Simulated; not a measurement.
# Co2Cl4, r2SCAN +U: a self-consistent calculation at fixed positions

Program: an electronic-structure code (development build), plane waves with its own PAW datasets. The cell is a known structure type with other elements put in, at an estimated volume. It was generated, and needn't be a real material.

## Input

Lengths are in Å, energies in eV and positions fractional. Keys for the starting density, mixing and convergence are left out.

```yaml
crystal:
  lattice:
    - [5.67892135, 0.0, 0.0]
    - [0.0, 5.67892135, 0.0]
    - [0.0, 0.0, 3.73304847]
  atoms:
    - { symbol: Co, position: [0.0, 0.0, 0.0], spin: 3.0 }
    - { symbol: Co, position: [0.5, 0.5, 0.5], spin: -3.0 }
    - { symbol: Cl, position: [0.304, 0.304, 0.0] }
    - { symbol: Cl, position: [0.696, 0.696, 0.0] }
    - { symbol: Cl, position: [0.804, 0.196, 0.5] }
    - { symbol: Cl, position: [0.196, 0.804, 0.5] }
kpoints:
  mp_grid: { grid: [3, 3, 5], shift: [0.0, 0.0, 0.5] }
magnetization:
  spin_polarized: true
scf:
  occupations: { method: fermi_dirac }
hamiltonian:
  pseudopotentials: { kind: paw }
  xc: r2scan
  hubbard:
    projectors: all-electron-ortho-atomic
    sites: [{ species: Co, l: d, u_eff: 5.89 }]
basis:
  ecutwfc: 500
```

## Result

- Free energy: -14601.3691 eV per cell, -2433.5615 eV per atom (its zero depends on the PAW datasets)
- Energy extrapolated to zero smearing: -14601.3691 eV per cell
- Valence electrons: 62
- k-points at the start of the run: 12
- Spin: collinear
- Total spin moment of the cell: about 0.0 μB

Electrons near each atom are the smooth valence density's integral over a sphere (radii in Å: Co 1.39, Cl 1.28). The spheres may overlap, only waves up to 11 Å⁻¹ are summed, and the values aren't ionic charges. The spin moments are the program's own, from other spheres that don't overlap.

| Atom | Electrons | Spin moment, μB |
|---|---|---|
| Co 1 | 15.96 | 2.75 |
| Co 2 | 15.96 | -2.75 |
| Cl 3 | 6.33 | -0.02 |
| Cl 4 | 6.33 | -0.02 |
| Cl 5 | 6.33 | 0.02 |
| Cl 6 | 6.33 | 0.02 |

Long-wave Fourier components of the smooth valence density, as its integral over the cell times exp(-iG·r), in electrons:

| h k l | d, Å | Re | Im |
|---|---|---|---|
| 1 1 0 | 4.016 | 29.7 | 0.00 |
| 1 -1 0 | 4.016 | 29.7 | 0.00 |
| 0 1 1 | 3.119 | 20.2 | 0.00 |
| 0 1 -1 | 3.119 | 20.2 | 0.00 |
| 1 0 1 | 3.119 | 20.2 | 0.00 |
| 1 0 -1 | 3.119 | 20.2 | 0.00 |
| 0 2 0 | 2.840 | 14.1 | 0.00 |
| 2 0 0 | 2.840 | 14.1 | 0.00 |
| 1 1 1 | 2.734 | -10.8 | 0.00 |
| 1 1 -1 | 2.734 | -10.8 | 0.00 |
| 1 -1 1 | 2.734 | 10.8 | 0.00 |
| 1 -1 -1 | 2.734 | 10.8 | 0.00 |
| 1 2 0 | 2.540 | 6.32 | 0.00 |
| 1 -2 0 | 2.540 | -6.32 | 0.00 |

This state isn't known to be the ground state.
